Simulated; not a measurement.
# Mg8Gd4, PBE: a self-consistent calculation at fixed positions

Program: an electronic-structure code (development build), plane waves with its own PAW datasets. The cell is a known structure type with other elements put in, at an estimated volume. It was generated, and needn't be a real material.

## Input

Lengths are in Å, energies in eV and positions fractional. Keys for the starting density, mixing and convergence are left out.

```yaml
crystal:
  lattice:
    - [5.393568, 0.0, 0.0]
    - [-2.696784, 4.670968, 0.0]
    - [0.0, 0.0, 8.961902]
  atoms:
    - { symbol: Mg, position: [0.0, 0.0, 0.0] }
    - { symbol: Mg, position: [0.0, 0.0, 0.5] }
    - { symbol: Mg, position: [0.833, 0.666, 0.25] }
    - { symbol: Mg, position: [0.167, 0.833, 0.75] }
    - { symbol: Mg, position: [0.334, 0.167, 0.25] }
    - { symbol: Mg, position: [0.167, 0.334, 0.75] }
    - { symbol: Mg, position: [0.833, 0.167, 0.25] }
    - { symbol: Mg, position: [0.666, 0.833, 0.75] }
    - { symbol: Gd, position: [0.3333, 0.6667, 0.063] }
    - { symbol: Gd, position: [0.6666, 0.3333, 0.563] }
    - { symbol: Gd, position: [0.3333, 0.6667, 0.437] }
    - { symbol: Gd, position: [0.6667, 0.3334, 0.937] }
kpoints:
  mp_grid: { grid: [4, 4, 2], shift: [0.0, 0.0, 0.5] }
magnetization:
  spin_polarized: false
scf:
  occupations: { method: fermi_dirac }
  lower_state_search: "off"
hamiltonian:
  pseudopotentials: { kind: paw }
  xc: pbe
basis:
  ecutwfc: 420
```

## Result

- Free energy: -52687.7243 eV per cell, -4390.6437 eV per atom (its zero depends on the PAW datasets)
- Energy extrapolated to zero smearing: -52686.2252 eV per cell
- Valence electrons: 152
- k-points at the start of the run: 10
- Spin: not polarised

Electrons near each atom are the smooth valence density's integral over a sphere (radii in Å: Mg 1.40, Gd 1.40). The spheres may overlap, only waves up to 11 Å⁻¹ are summed, and the values aren't ionic charges.

| Atom | Electrons |
|---|---|
| Mg 1 | 9.37 |
| Mg 2 | 9.37 |
| Mg 3 | 9.37 |
| Mg 4 | 9.37 |
| Mg 5 | 9.37 |
| Mg 6 | 9.37 |
| Mg 7 | 9.37 |
| Mg 8 | 9.37 |
| Gd 9 | 16.06 |
| Gd 10 | 16.06 |
| Gd 11 | 16.06 |
| Gd 12 | 16.06 |

Long-wave Fourier components of the smooth valence density, as the integral over the cell of the density times exp(-iG·r), in electrons:

| h k l | d, Å | Re | Im |
|---|---|---|---|
| 0 1 0 | 4.671 | -2.79 | 0.00 |
| 1 0 0 | 4.671 | -2.79 | 0.00 |
| 1 -1 0 | 4.671 | -2.80 | -0.01 |
| 0 0 2 | 4.481 | 5.26 | 0.00 |
| 0 1 1 | 4.142 | 3.49 | 0.00 |
| 0 1 -1 | 4.142 | -3.50 | 0.01 |
| 1 0 1 | 4.142 | -3.49 | 0.00 |
| 1 0 -1 | 4.142 | 3.50 | 0.01 |
| 1 -1 1 | 4.142 | 3.49 | 0.01 |
| 1 -1 -1 | 4.142 | -3.49 | -0.01 |
| 0 1 2 | 3.234 | -8.19 | 0.00 |
| 0 1 -2 | 3.234 | -8.19 | 0.01 |
| 1 0 2 | 3.234 | -8.19 | 0.00 |
| 1 0 -2 | 3.234 | -8.19 | -0.01 |

This state isn't known to be the ground state. Spin polarisation was switched off, and a magnetic state may lie much lower.
